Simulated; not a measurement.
# Ge2Fe4O8, PBE: a self-consistent calculation at fixed positions

Program: an electronic-structure code (development build), plane waves with its own PAW datasets. The cell is strained, with displaced atoms. It was generated, and needn't be a real material.

## Input

Lengths are in Å, energies in eV and positions fractional. Keys for the starting density, mixing and convergence are left out.

```yaml
crystal:
  lattice:
    - [0.013357, 4.103572, 4.10096]
    - [4.079974, -0.010742, 4.125059]
    - [4.064115, 4.111813, 0.005117]
  atoms:
    - { symbol: Ge, position: [0.119868, 0.135701, 0.103608] }
    - { symbol: Ge, position: [0.879684, 0.906595, 0.868774] }
    - { symbol: Fe, position: [0.553849, 0.457149, 0.482776] }
    - { symbol: Fe, position: [0.016568, 0.521387, 0.494587] }
    - { symbol: Fe, position: [0.496417, 0.451218, 0.037312] }
    - { symbol: Fe, position: [0.497338, 0.980984, 0.486998] }
    - { symbol: O, position: [0.242229, 0.292144, 0.216611] }
    - { symbol: O, position: [0.225599, 0.740861, 0.756018] }
    - { symbol: O, position: [0.232288, 0.250881, 0.789766] }
    - { symbol: O, position: [0.714573, 0.265001, 0.784685] }
    - { symbol: O, position: [0.747861, 0.212481, 0.300513] }
    - { symbol: O, position: [0.761152, 0.793739, 0.679176] }
    - { symbol: O, position: [0.201964, 0.771343, 0.25396] }
    - { symbol: O, position: [0.776846, 0.748286, 0.242913] }
kpoints:
  mp_grid: { grid: [4, 4, 4], shift: [0.0, 0.0, 0.5] }
magnetization:
  spin_polarized: false
scf:
  occupations: { method: fermi_dirac }
  lower_state_search: "off"
hamiltonian:
  pseudopotentials: { kind: paw }
  xc: pbe
basis:
  ecutwfc: 420
```

## Result

- Free energy: -31039.4004 eV per cell, -2217.1000 eV per atom (its zero depends on the PAW datasets)
- Energy extrapolated to zero smearing: -31039.1963 eV per cell
- Valence electrons: 140
- k-points at the start of the run: 32
- Spin: not polarised

Electrons near each atom are the smooth valence density's integral over a sphere (radii in Å: Ge 1.40, Fe 1.40, O 0.95). The spheres may overlap, only waves up to 11 Å⁻¹ are summed, and the values aren't ionic charges.

| Atom | Electrons |
|---|---|
| Ge 1 | 15.89 |
| Ge 2 | 14.97 |
| Fe 3 | 16.27 |
| Fe 4 | 16.48 |
| Fe 5 | 16.68 |
| Fe 6 | 16.13 |
| O 7 | 5.81 |
| O 8 | 5.81 |
| O 9 | 6.03 |
| O 10 | 5.88 |
| O 11 | 5.85 |
| O 12 | 5.70 |
| O 13 | 5.81 |
| O 14 | 5.76 |

Long-wave Fourier components of the smooth valence density, as its integral over the cell times exp(-iG·r), in electrons:

| h k l | d, Å | Re | Im |
|---|---|---|---|
| 0 1 0 | 4.749 | -7.93 | -6.40 |
| 1 1 1 | 4.733 | 13.3 | 1.51 |
| 0 0 1 | 4.725 | -10.7 | -5.16 |
| 1 0 0 | 4.712 | -6.60 | 2.62 |
| 1 0 1 | 4.113 | 2.01 | -4.80 |
| 1 1 0 | 4.110 | 1.98 | 11.4 |
| 0 1 1 | 4.065 | 1.37 | -3.82 |
| 0 1 -1 | 2.914 | 17.5 | -13.5 |
| 1 2 1 | 2.901 | -17.6 | 6.35 |
| 2 1 1 | 2.901 | -18.7 | -9.45 |
| 1 -1 0 | 2.892 | 16.4 | -6.99 |
| 1 1 2 | 2.890 | -18.2 | 0.88 |
| 1 0 -1 | 2.880 | 17.2 | -11.0 |
| 1 2 0 | 2.484 | -28.7 | -11.0 |

This state isn't known to be the ground state.
